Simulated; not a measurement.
# Ga2H2Ca2Ge2, r2SCAN: a self-consistent calculation at fixed positions

Program: an electronic-structure code (development build), plane waves with its own PAW datasets. The cell is a crystal's, with a point defect. It was generated, and needn't be a real material.

## Input

Lengths are in Å, energies in eV and positions fractional. Keys for the starting density, mixing and convergence are left out.

```yaml
crystal:
  lattice:
    - [6.199321, 3.673263, -0.006267]
    - [-2.070628, 3.680516, -0.043346]
    - [0.021436, -0.045496, 4.892327]
  atoms:
    - { symbol: Ga, position: [0.312033, 0.01051, 0.567249] }
    - { symbol: Ga, position: [0.843282, 0.499926, 0.564943] }
    - { symbol: H, position: [0.335767, 0.998463, 0.925353] }
    - { symbol: H, position: [0.836921, 0.502544, 0.926922] }
    - { symbol: Ca, position: [0.169583, 0.49696, 0.439321] }
    - { symbol: Ge, position: [0.668507, 0.99698, 0.41802] }
    - { symbol: Ca, position: [0.997278, 0.005879, 0.999173] }
    - { symbol: Ge, position: [0.501842, 0.508876, 0.006076] }
kpoints:
  mp_grid: { grid: [3, 4, 4], shift: [0.5, 0.5, 0.0] }
magnetization:
  spin_polarized: false
scf:
  occupations: { method: fermi_dirac }
  lower_state_search: "off"
hamiltonian:
  pseudopotentials: { kind: paw }
  xc: r2scan
basis:
  ecutwfc: 500
```

## Result

- Free energy: -19857.8348 eV per cell, -2482.2293 eV per atom (its zero depends on the PAW datasets)
- Energy extrapolated to zero smearing: -19857.7815 eV per cell
- Valence electrons: 76
- k-points at the start of the run: 24
- Spin: not polarised

Electrons near each atom are the smooth valence density's integral over a sphere (radii in Å: Ga 1.40, H 0.66, Ca 1.40, Ge 1.40). The spheres may overlap, only waves up to 11 Å⁻¹ are summed, and the values aren't ionic charges.

| Atom | Electrons |
|---|---|
| Ga 1 | 12.29 |
| Ga 2 | 12.27 |
| H 3 | 0.61 |
| H 4 | 0.64 |
| Ca 5 | 8.90 |
| Ge 6 | 12.86 |
| Ca 7 | 8.43 |
| Ge 8 | 12.49 |

Long-wave Fourier components of the smooth valence density, as the integral over the cell of the density times exp(-iG·r), in electrons:

| h k l | d, Å | Re | Im |
|---|---|---|---|
| 1 0 0 | 7.204 | -4.27 | 2.85 |
| 0 0 1 | 4.892 | -17.0 | 0.67 |
| 0 1 0 | 4.221 | 0.05 | -0.25 |
| 1 0 -1 | 4.049 | -7.52 | -4.36 |
| 1 0 1 | 4.044 | -1.26 | 0.96 |
| 1 1 0 | 3.678 | -2.40 | -4.72 |
| 1 -1 0 | 3.607 | -0.58 | -3.24 |
| 2 0 0 | 3.602 | -3.71 | 3.05 |
| 0 1 -1 | 3.229 | -7.66 | 3.13 |
| 0 1 1 | 3.164 | -6.95 | -1.37 |
| 1 1 -1 | 2.966 | 16.7 | 1.73 |
| 1 -1 1 | 2.927 | 40.6 | 1.96 |
| 1 1 1 | 2.914 | 41.6 | 0.09 |
| 2 0 -1 | 2.902 | 42.0 | 0.11 |

This state isn't known to be the ground state.
